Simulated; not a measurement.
# I7Ta6, a composed functional: a self-consistent calculation at fixed positions

Program: an electronic-structure code (development build), plane waves with its own PAW datasets. The cell is a known structure type with other elements put in, at an estimated volume. It was generated, and needn't be a real material.

## Input

Lengths are in Å, energies in eV and positions fractional. Keys for the starting density, mixing and convergence are left out.

```yaml
crystal:
  lattice:
    - [3.155196, 5.464956, 0.0]
    - [-3.155196, 5.464956, 0.0]
    - [0.0, -3.643304, 11.314618]
  atoms:
    - { symbol: I, position: [0.0895, 0.0895, 0.7686] }
    - { symbol: I, position: [0.5896, 0.0895, 0.7686] }
    - { symbol: I, position: [0.0895, 0.5896, 0.7686] }
    - { symbol: I, position: [0.4104, 0.9105, 0.2314] }
    - { symbol: I, position: [0.9105, 0.9105, 0.2314] }
    - { symbol: I, position: [0.9105, 0.4104, 0.2314] }
    - { symbol: Ta, position: [0.1655, 0.1655, 0.4965] }
    - { symbol: Ta, position: [0.8345, 0.8345, 0.5035] }
    - { symbol: I, position: [0.0, 0.0, 0.0] }
    - { symbol: Ta, position: [0.4518, 0.4518, 0.3554] }
    - { symbol: Ta, position: [0.5482, 0.5482, 0.6446] }
    - { symbol: Ta, position: [0.3483, 0.3483, 0.0449] }
    - { symbol: Ta, position: [0.6517, 0.6517, 0.9551] }
kpoints:
  mp_grid: { grid: [4, 4, 2], shift: [0.0, 0.0, 0.5] }
magnetization:
  spin_polarized: false
scf:
  occupations: { method: fermi_dirac }
  lower_state_search: "off"
hamiltonian:
  pseudopotentials: { kind: paw }
  xc: { exchange: rpbe, correlation: pbe }
basis:
  ecutwfc: 420
```

## Result

- Free energy: -112294.5469 eV per cell, -8638.0421 eV per atom (its zero depends on the PAW datasets)
- Energy extrapolated to zero smearing: -112294.1490 eV per cell
- Valence electrons: 197
- k-points at the start of the run: 10
- Spin: not polarised

Electrons near each atom are the smooth valence density's integral over a sphere (radii in Å: I 1.40, Ta 1.40). The spheres may overlap, only waves up to 11 Å⁻¹ are summed, and the values aren't ionic charges.

| Atom | Electrons |
|---|---|
| I 1 | 15.03 |
| I 2 | 15.03 |
| I 3 | 15.03 |
| I 4 | 15.03 |
| I 5 | 15.03 |
| I 6 | 15.03 |
| Ta 7 | 10.54 |
| Ta 8 | 10.54 |
| I 9 | 15.05 |
| Ta 10 | 10.57 |
| Ta 11 | 10.57 |
| Ta 12 | 10.57 |
| Ta 13 | 10.57 |

Long-wave Fourier components of the smooth valence density, as its integral over the cell times exp(-iG·r), in electrons:

| h k l | d, Å | Re | Im |
|---|---|---|---|
| 0 0 1 | 11.315 | 11.6 | 0.00 |
| 0 0 2 | 5.657 | -36.1 | 0.00 |
| 1 1 -1 | 5.396 | 17.1 | 0.00 |
| 0 1 0 | 5.396 | 17.1 | 0.00 |
| 1 0 0 | 5.396 | 17.1 | 0.00 |
| 1 1 0 | 5.202 | 2.14 | 0.00 |
| 0 1 -1 | 5.202 | 2.13 | 0.00 |
| 1 0 -1 | 5.202 | 2.13 | 0.00 |
| 0 1 1 | 4.595 | 12.1 | 0.00 |
| 1 0 1 | 4.595 | 12.1 | 0.00 |
| 1 1 -2 | 4.595 | 12.1 | 0.00 |
| 1 1 1 | 4.257 | -5.10 | 0.00 |
| 0 1 -2 | 4.257 | -5.10 | 0.00 |
| 1 0 -2 | 4.257 | -5.10 | 0.00 |

This state isn't known to be the ground state.
